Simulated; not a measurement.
# Ga4Tm4Co2, r2SCAN: a self-consistent calculation at fixed positions

Program: an electronic-structure code (development build), plane waves with its own PAW datasets. The cell is a known structure type with other elements put in, at an estimated volume. It was generated, and needn't be a real material.

## Input

Lengths are in Å, energies in eV and positions fractional. Keys for the starting density, mixing and convergence are left out.

```yaml
crystal:
  lattice:
    - [0.0, 4.055964, 0.0]
    - [5.145967, -2.027982, 0.0]
    - [-0.370026, 2.027982, -8.580673]
  atoms:
    - { symbol: Ga, position: [0.3495, 0.2641, 0.5651] }
    - { symbol: Ga, position: [0.6505, 0.7359, 0.4349] }
    - { symbol: Tm, position: [0.18848, 0.27187, 0.89491] }
    - { symbol: Tm, position: [0.81152, 0.72813, 0.10509] }
    - { symbol: Tm, position: [0.99928, 0.67198, 0.67342] }
    - { symbol: Tm, position: [0.00072, 0.32802, 0.32658] }
    - { symbol: Co, position: [0.2726, 0.9222, 0.377] }
    - { symbol: Co, position: [0.7274, 0.0778, 0.623] }
    - { symbol: Ga, position: [0.497, 0.8693, 0.8753] }
    - { symbol: Ga, position: [0.503, 0.1307, 0.1247] }
kpoints:
  mp_grid: { grid: [5, 4, 2], shift: [0.5, 0.0, 0.5] }
magnetization:
  spin_polarized: false
scf:
  occupations: { method: fermi_dirac }
  lower_state_search: standard
hamiltonian:
  pseudopotentials: { kind: paw }
  xc: r2scan
basis:
  ecutwfc: 500
```

## Result

- Free energy: -77115.6088 eV per cell, -7711.5609 eV per atom (its zero depends on the PAW datasets)
- Energy extrapolated to zero smearing: -77114.9781 eV per cell
- Valence electrons: 178
- k-points at the start of the run: 20
- Spin: not polarised

Electrons near each atom are the smooth valence density's integral over a sphere (radii in Å: Ga 1.40, Tm 1.40, Co 1.39). The spheres may overlap, only waves up to 11 Å⁻¹ are summed, and the values aren't ionic charges.

| Atom | Electrons |
|---|---|
| Ga 1 | 12.53 |
| Ga 2 | 12.53 |
| Tm 3 | 20.92 |
| Tm 4 | 20.92 |
| Tm 5 | 20.93 |
| Tm 6 | 20.93 |
| Co 7 | 16.94 |
| Co 8 | 16.94 |
| Ga 9 | 12.38 |
| Ga 10 | 12.38 |

Long-wave Fourier components of the smooth valence density, as its integral over the cell times exp(-iG·r), in electrons:

| h k l | d, Å | Re | Im |
|---|---|---|---|
| 0 0 1 | 8.581 | -14.4 | 0.00 |
| 0 1 0 | 5.141 | 16.6 | 0.00 |
| 0 1 -1 | 4.496 | -2.60 | 0.00 |
| 0 1 1 | 4.329 | -1.72 | 0.00 |
| 0 0 2 | 4.290 | 3.32 | 0.00 |
| 1 0 0 | 3.697 | 12.3 | 0.00 |
| 1 -1 1 | 3.697 | 12.3 | 0.00 |
| 1 0 1 | 3.673 | 0.87 | 0.00 |
| 1 -1 0 | 3.673 | 0.87 | 0.00 |
| 0 1 -2 | 3.366 | -8.17 | 0.00 |
| 0 1 2 | 3.226 | 22.3 | 0.00 |
| 1 0 -1 | 3.173 | -12.7 | 0.00 |
| 1 -1 2 | 3.173 | -12.7 | 0.00 |
| 1 0 2 | 3.127 | 21.0 | 0.00 |

This state isn't known to be the ground state.
